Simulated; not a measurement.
# S8Sc4Ta2, PBE: a self-consistent calculation at fixed positions

Program: an electronic-structure code (development build), plane waves with its own PAW datasets. The cell is a known structure type with other elements put in, then strained and with its atoms displaced. It was generated, and needn't be a real material.

## Input

Lengths are in Å, energies in eV and positions fractional. Keys for the starting density, mixing and convergence are left out.

```yaml
crystal:
  lattice:
    - [-0.088132, 5.218377, 5.606915]
    - [5.499911, -0.117169, 5.635952]
    - [5.518568, 5.26607, -0.135825]
  atoms:
    - { symbol: S, position: [0.256573, 0.25848, 0.237374] }
    - { symbol: S, position: [0.284422, 0.73545, 0.732837] }
    - { symbol: S, position: [0.273484, 0.235651, 0.735193] }
    - { symbol: S, position: [0.756865, 0.258814, 0.739958] }
    - { symbol: S, position: [0.729327, 0.241745, 0.256272] }
    - { symbol: S, position: [0.74258, 0.728655, 0.744604] }
    - { symbol: S, position: [0.263715, 0.710539, 0.265003] }
    - { symbol: S, position: [0.743043, 0.75348, 0.259723] }
    - { symbol: Sc, position: [0.498399, 0.503281, 0.489635] }
    - { symbol: Sc, position: [0.994515, 0.505025, 0.507097] }
    - { symbol: Sc, position: [0.495089, 0.515326, 0.998417] }
    - { symbol: Sc, position: [0.506751, 0.982827, 0.504245] }
    - { symbol: Ta, position: [0.114749, 0.132731, 0.13332] }
    - { symbol: Ta, position: [0.878702, 0.867794, 0.884655] }
kpoints:
  mp_grid: { grid: [3, 3, 3], shift: [0.5, 0.0, 0.5] }
magnetization:
  spin_polarized: false
scf:
  occupations: { method: fermi_dirac, width: 0.0112 }
  lower_state_search: "off"
hamiltonian:
  pseudopotentials: { kind: paw }
  xc: pbe
basis:
  ecutwfc: 420
```

## Result

- Free energy: -35640.0293 eV per cell, -2545.7164 eV per atom (its zero depends on the PAW datasets)
- Energy extrapolated to zero smearing: -35640.0251 eV per cell
- Valence electrons: 118
- k-points at the start of the run: 14
- Spin: not polarised

Electrons near each atom are the smooth valence density's integral over a sphere (radii in Å: S 1.32, Sc 1.40, Ta 1.40). The spheres may overlap, only waves up to 11 Å⁻¹ are summed, and the values aren't ionic charges.

| Atom | Electrons |
|---|---|
| S 1 | 5.43 |
| S 2 | 5.40 |
| S 3 | 5.33 |
| S 4 | 5.35 |
| S 5 | 5.41 |
| S 6 | 5.42 |
| S 7 | 5.41 |
| S 8 | 5.43 |
| Sc 9 | 9.48 |
| Sc 10 | 9.43 |
| Sc 11 | 9.48 |
| Sc 12 | 9.48 |
| Ta 13 | 11.00 |
| Ta 14 | 10.95 |

Long-wave Fourier components of the smooth valence density, as its integral over the cell times exp(-iG·r), in electrons:

| h k l | d, Å | Re | Im |
|---|---|---|---|
| 0 0 1 | 6.433 | -5.46 | -0.67 |
| 0 1 0 | 6.412 | -6.29 | 2.20 |
| 1 0 0 | 6.361 | -6.17 | 0.80 |
| 1 1 1 | 6.229 | 6.26 | -0.32 |
| 1 1 0 | 5.687 | -0.15 | -0.98 |
| 0 1 1 | 5.552 | -0.80 | -0.89 |
| 1 0 1 | 5.299 | 1.00 | -0.49 |
| 1 0 -1 | 4.011 | 17.2 | 0.30 |
| 0 1 -1 | 3.936 | 16.8 | -0.70 |
| 1 2 1 | 3.935 | -16.9 | 4.47 |
| 1 -1 0 | 3.859 | 16.6 | 3.37 |
| 2 1 1 | 3.820 | -16.6 | 2.63 |
| 1 1 2 | 3.808 | -16.4 | 3.25 |
| 1 1 -1 | 3.442 | 21.3 | 1.73 |

This state isn't known to be the ground state.
